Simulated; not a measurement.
# Bi2Cd2PbF2, r2SCAN: a self-consistent calculation at fixed positions

Program: an electronic-structure code (development build), plane waves with its own PAW datasets. The cell is a stack of two films. It was generated, and needn't be a real material.

## Input

Lengths are in Å, energies in eV and positions fractional. Keys for the starting density, mixing and convergence are left out.

```yaml
crystal:
  lattice:
    - [4.316531, -0.005955, -0.006594]
    - [2.153108, 3.701619, 0.013697]
    - [-0.017818, 0.053027, 11.743175]
  atoms:
    - { symbol: Bi, position: [0.24144, 0.70924, 0.249636] }
    - { symbol: Bi, position: [0.593191, 0.056674, 0.55843] }
    - { symbol: Cd, position: [0.51751, 0.128372, 0.071013] }
    - { symbol: Cd, position: [0.024146, 0.346944, 0.414564] }
    - { symbol: Pb, position: [0.056537, 0.470746, 0.824628] }
    - { symbol: F, position: [0.404644, 0.832377, 0.900297] }
    - { symbol: F, position: [0.698127, 0.199125, 0.758658] }
kpoints:
  mp_grid: { grid: [5, 5, 2], shift: [0.0, 0.5, 0.5] }
magnetization:
  spin_polarized: false
scf:
  occupations: { method: gaussian, width: 0.0139 }
  lower_state_search: "off"
hamiltonian:
  pseudopotentials: { kind: paw }
  xc: r2scan
basis:
  ecutwfc: 500
```

## Result

- Free energy: -54897.9598 eV per cell, -7842.5657 eV per atom (its zero depends on the PAW datasets)
- Energy extrapolated to zero smearing: -54897.9596 eV per cell
- Valence electrons: 98
- k-points at the start of the run: 25
- Spin: not polarised

Electrons near each atom are the smooth valence density's integral over a sphere (radii in Å: Bi 1.40, Cd 1.40, Pb 1.40, F 0.96). The spheres may overlap, only waves up to 11 Å⁻¹ are summed, and the values aren't ionic charges.

| Atom | Electrons |
|---|---|
| Bi 1 | 12.77 |
| Bi 2 | 12.76 |
| Cd 3 | 18.56 |
| Cd 4 | 18.77 |
| Pb 5 | 11.72 |
| F 6 | 6.68 |
| F 7 | 6.70 |

Long-wave Fourier components of the smooth valence density, as its integral over the cell times exp(-iG·r), in electrons:

| h k l | d, Å | Re | Im |
|---|---|---|---|
| 0 0 1 | 11.743 | -0.52 | -4.66 |
| 0 0 2 | 5.871 | 5.12 | 9.66 |
| 0 0 3 | 3.914 | -12.5 | -13.5 |
| 1 0 0 | 3.734 | -6.07 | -5.81 |
| 1 1 0 | 3.725 | -19.7 | 10.9 |
| 0 1 0 | 3.704 | 4.40 | -19.5 |
| 1 0 -1 | 3.566 | -6.69 | -3.27 |
| 1 1 1 | 3.553 | 0.96 | 4.79 |
| 1 0 1 | 3.551 | -31.7 | -7.12 |
| 1 1 -1 | 3.549 | 4.25 | 13.1 |
| 0 1 1 | 3.542 | 10.3 | 8.38 |
| 0 1 -1 | 3.524 | 3.93 | 5.63 |
| 1 0 -2 | 3.161 | -22.4 | -21.9 |
| 1 1 2 | 3.148 | 4.66 | -5.23 |

This state isn't known to be the ground state.
